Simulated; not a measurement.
# Cs2MoCl6, r2SCAN: a self-consistent calculation at fixed positions

Program: an electronic-structure code (development build), plane waves with its own PAW datasets. The cell is a slab in vacuum. It was generated, and needn't be a real material.

## Input

Lengths are in Å, energies in eV and positions fractional. Keys for the starting density, mixing and convergence are left out.

```yaml
crystal:
  lattice:
    - [7.324781, 0.0, 0.0]
    - [3.495008, 6.354391, 0.0]
    - [0.0, 0.0, 21.59863077]
  atoms:
    - { symbol: Cs, position: [0.273756, 0.311512, 0.41342076] }
    - { symbol: Cs, position: [0.944769, 0.963328, 0.54672735] }
    - { symbol: Mo, position: [0.302342, 0.278222, 0.60645654] }
    - { symbol: Cl, position: [0.820754, 0.247393, 0.41012922] }
    - { symbol: Cl, position: [0.833428, 0.767553, 0.39976632] }
    - { symbol: Cl, position: [0.460285, 0.947021, 0.56631612] }
    - { symbol: Cl, position: [0.429155, 0.442259, 0.55865065] }
    - { symbol: Cl, position: [0.263761, 0.826109, 0.39354347] }
    - { symbol: Cl, position: [0.988851, 0.441739, 0.55700658] }
kpoints:
  mp_grid: { grid: [3, 3, 1], shift: [0.0, 0.5, 0.0] }
magnetization:
  spin_polarized: false
scf:
  occupations: { method: fermi_dirac, width: 0.1178 }
  lower_state_search: "off"
hamiltonian:
  pseudopotentials: { kind: paw }
  xc: r2scan
efield:
  axis: 3
  dipole_correction: true
basis:
  ecutwfc: 500
```

## Result

- Free energy: -22847.0851 eV per cell, -2538.5650 eV per atom (its zero depends on the PAW datasets)
- Energy extrapolated to zero smearing: -22846.7516 eV per cell
- Valence electrons: 74
- k-points at the start of the run: 5
- Spin: not polarised

Electrons near each atom are the smooth valence density's integral over a sphere (radii in Å: Cs 1.40, Mo 1.40, Cl 1.28). The spheres may overlap, only waves up to 11 Å⁻¹ are summed, and the values aren't ionic charges.

| Atom | Electrons |
|---|---|
| Cs 1 | 6.68 |
| Cs 2 | 6.67 |
| Mo 3 | 12.83 |
| Cl 4 | 6.03 |
| Cl 5 | 6.02 |
| Cl 6 | 6.25 |
| Cl 7 | 6.38 |
| Cl 8 | 6.01 |
| Cl 9 | 6.25 |

Long-wave Fourier components of the smooth valence density, as the integral over the cell of the density times exp(-iG·r), in electrons:

| h k l | d, Å | Re | Im |
|---|---|---|---|
| 0 0 1 | 21.599 | -62.8 | 1.95 |
| 0 0 2 | 10.799 | 34.4 | -4.67 |
| 0 0 3 | 7.199 | -1.30 | 8.32 |
| 1 0 0 | 6.418 | 1.36 | -14.5 |
| 0 1 0 | 6.354 | -0.14 | -13.2 |
| 1 1 0 | 6.274 | -11.1 | 8.99 |
| 1 0 1 | 6.152 | 5.00 | 6.17 |
| 1 0 -1 | 6.152 | -8.25 | 16.5 |
| 0 1 1 | 6.096 | 8.10 | 8.92 |
| 0 1 -1 | 6.096 | -7.90 | 13.1 |
| 1 1 1 | 6.024 | 5.28 | -15.1 |
| 1 1 -1 | 6.024 | 12.1 | 0.07 |
| 1 0 2 | 5.517 | -8.06 | 4.31 |
| 1 0 -2 | 5.517 | 12.5 | -11.6 |

This state isn't known to be the ground state.
